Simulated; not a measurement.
# Zn3Ga4Ru4, r2SCAN: a self-consistent calculation at fixed positions

Program: an electronic-structure code (development build), plane waves with its own PAW datasets. The cell is a known structure type with other elements put in, at an estimated volume. It was generated, and needn't be a real material.

## Input

Lengths are in Å, energies in eV and positions fractional. Keys for the starting density, mixing and convergence are left out.

```yaml
crystal:
  lattice:
    - [-3.495369, 3.495369, 3.495369]
    - [3.495369, -3.495369, 3.495369]
    - [3.495369, 3.495369, -3.495369]
  atoms:
    - { symbol: Zn, position: [0.0, 0.5, 0.5] }
    - { symbol: Zn, position: [0.5, 0.0, 0.5] }
    - { symbol: Zn, position: [0.5, 0.5, 0.0] }
    - { symbol: Ga, position: [0.58, 0.58, 0.58] }
    - { symbol: Ga, position: [0.42, 0.0, 0.0] }
    - { symbol: Ga, position: [0.0, 0.0, 0.42] }
    - { symbol: Ga, position: [0.0, 0.42, 0.0] }
    - { symbol: Ru, position: [0.24, 0.24, 0.24] }
    - { symbol: Ru, position: [0.76, 0.0, 0.0] }
    - { symbol: Ru, position: [0.0, 0.0, 0.76] }
    - { symbol: Ru, position: [0.0, 0.76, 0.0] }
kpoints:
  mp_grid: { grid: [4, 4, 4], shift: [0.0, 0.0, 0.0] }
magnetization:
  spin_polarized: false
scf:
  occupations: { method: fermi_dirac }
  lower_state_search: "off"
hamiltonian:
  pseudopotentials: { kind: paw }
  xc: r2scan
basis:
  ecutwfc: 500
```

## Result

- Free energy: -48692.5084 eV per cell, -4426.5917 eV per atom (its zero depends on the PAW datasets)
- Energy extrapolated to zero smearing: -48692.4287 eV per cell
- Valence electrons: 152
- k-points at the start of the run: 8
- Spin: not polarised

Electrons near each atom are the smooth valence density's integral over a sphere (radii in Å: Zn 1.40, Ga 1.40, Ru 1.40). The spheres may overlap, only waves up to 11 Å⁻¹ are summed, and the values aren't ionic charges.

| Atom | Electrons |
|---|---|
| Zn 1 | 11.04 |
| Zn 2 | 11.04 |
| Zn 3 | 11.04 |
| Ga 4 | 12.97 |
| Ga 5 | 12.97 |
| Ga 6 | 12.97 |
| Ga 7 | 12.97 |
| Ru 8 | 16.10 |
| Ru 9 | 16.10 |
| Ru 10 | 16.10 |
| Ru 11 | 16.10 |

Long-wave Fourier components of the smooth valence density, as its integral over the cell times exp(-iG·r), in electrons:

| h k l | d, Å | Re | Im |
|---|---|---|---|
| 0 0 1 | 4.943 | 20.4 | 0.00 |
| 0 1 0 | 4.943 | 20.4 | 0.00 |
| 0 1 -1 | 4.943 | 20.4 | 0.00 |
| 1 0 0 | 4.943 | 20.4 | 0.00 |
| 1 0 -1 | 4.943 | 20.4 | 0.00 |
| 1 -1 0 | 4.943 | 20.4 | 0.00 |
| 1 1 -1 | 3.495 | -4.56 | 0.00 |
| 1 -1 1 | 3.495 | -4.56 | 0.00 |
| 1 -1 -1 | 3.495 | -4.56 | 0.00 |
| 0 2 -1 | 2.854 | -8.92 | -1.42 |
| 1 1 0 | 2.854 | -8.92 | 1.42 |
| 1 1 -2 | 2.854 | -8.92 | 1.42 |
| 2 0 -1 | 2.854 | -8.92 | -1.42 |
| 0 1 1 | 2.854 | -8.92 | 1.42 |

This state isn't known to be the ground state.
